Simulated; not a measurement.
# Fe6Ge4Li, PBE: a self-consistent calculation at fixed positions

Program: an electronic-structure code (development build), plane waves with its own PAW datasets. The cell is a crystal's, with a point defect. It was generated, and needn't be a real material.

## Input

Lengths are in Å, energies in eV and positions fractional. Keys for the starting density, mixing and convergence are left out.

```yaml
crystal:
  lattice:
    - [5.03437, 0.000835, 0.000909]
    - [-2.516462, 4.357658, 0.000944]
    - [0.000699, -2.903281, 6.541157]
  atoms:
    - { symbol: Fe, position: [0.354188, 0.705282, 0.006261] }
    - { symbol: Ge, position: [0.626087, 0.3131, 0.02624] }
    - { symbol: Li, position: [0.992323, 0.010816, 0.995463] }
    - { symbol: Fe, position: [0.609038, 0.697036, 0.281984] }
    - { symbol: Fe, position: [0.559044, 0.18857, 0.284776] }
    - { symbol: Fe, position: [0.049984, 0.69623, 0.303988] }
    - { symbol: Ge, position: [0.364104, 0.324259, 0.699252] }
    - { symbol: Fe, position: [0.87651, 0.312898, 0.677159] }
    - { symbol: Fe, position: [0.357868, 0.724175, 0.721619] }
    - { symbol: Ge, position: [0.146432, 0.296056, 0.369123] }
    - { symbol: Ge, position: [0.883031, 0.710766, 0.609103] }
kpoints:
  mp_grid: { grid: [4, 5, 3], shift: [0.5, 0.5, 0.5] }
magnetization:
  spin_polarized: false
scf:
  occupations: { method: fermi_dirac }
  lower_state_search: "off"
hamiltonian:
  pseudopotentials: { kind: paw }
  xc: pbe
basis:
  ecutwfc: 420
```

## Result

- Free energy: -44262.3770 eV per cell, -4023.8525 eV per atom (its zero depends on the PAW datasets)
- Energy extrapolated to zero smearing: -44262.1226 eV per cell
- Valence electrons: 155
- k-points at the start of the run: 30
- Spin: not polarised

Electrons near each atom are the smooth valence density's integral over a sphere (radii in Å: Fe 1.40, Ge 1.40, Li 1.40). The spheres may overlap, only waves up to 11 Å⁻¹ are summed, and the values aren't ionic charges.

| Atom | Electrons |
|---|---|
| Fe 1 | 16.25 |
| Ge 2 | 13.57 |
| Li 3 | 2.91 |
| Fe 4 | 16.21 |
| Fe 5 | 16.39 |
| Fe 6 | 16.18 |
| Ge 7 | 13.82 |
| Fe 8 | 16.09 |
| Fe 9 | 16.80 |
| Ge 10 | 13.35 |
| Ge 11 | 13.47 |

Long-wave Fourier components of the smooth valence density, as its integral over the cell times exp(-iG·r), in electrons:

| h k l | d, Å | Re | Im |
|---|---|---|---|
| 0 0 1 | 6.542 | -12.8 | -6.88 |
| 1 0 0 | 4.257 | -15.0 | -4.24 |
| 1 -1 0 | 4.255 | -14.3 | -1.30 |
| 0 1 -1 | 4.254 | 0.37 | 10.1 |
| 0 1 0 | 3.984 | -27.6 | 5.93 |
| 1 0 -1 | 3.983 | -32.7 | -8.67 |
| 1 -1 1 | 3.983 | -24.9 | -1.08 |
| 0 0 2 | 3.271 | -33.4 | -6.46 |
| 1 0 1 | 3.260 | -14.5 | 2.09 |
| 1 -1 -1 | 3.259 | 0.26 | 6.99 |
| 0 1 -2 | 3.257 | 5.41 | -7.23 |
| 0 1 1 | 2.918 | 6.52 | -2.54 |
| 1 -1 2 | 2.917 | -4.64 | 3.63 |
| 1 0 -2 | 2.916 | -6.30 | 0.71 |

This state isn't known to be the ground state.
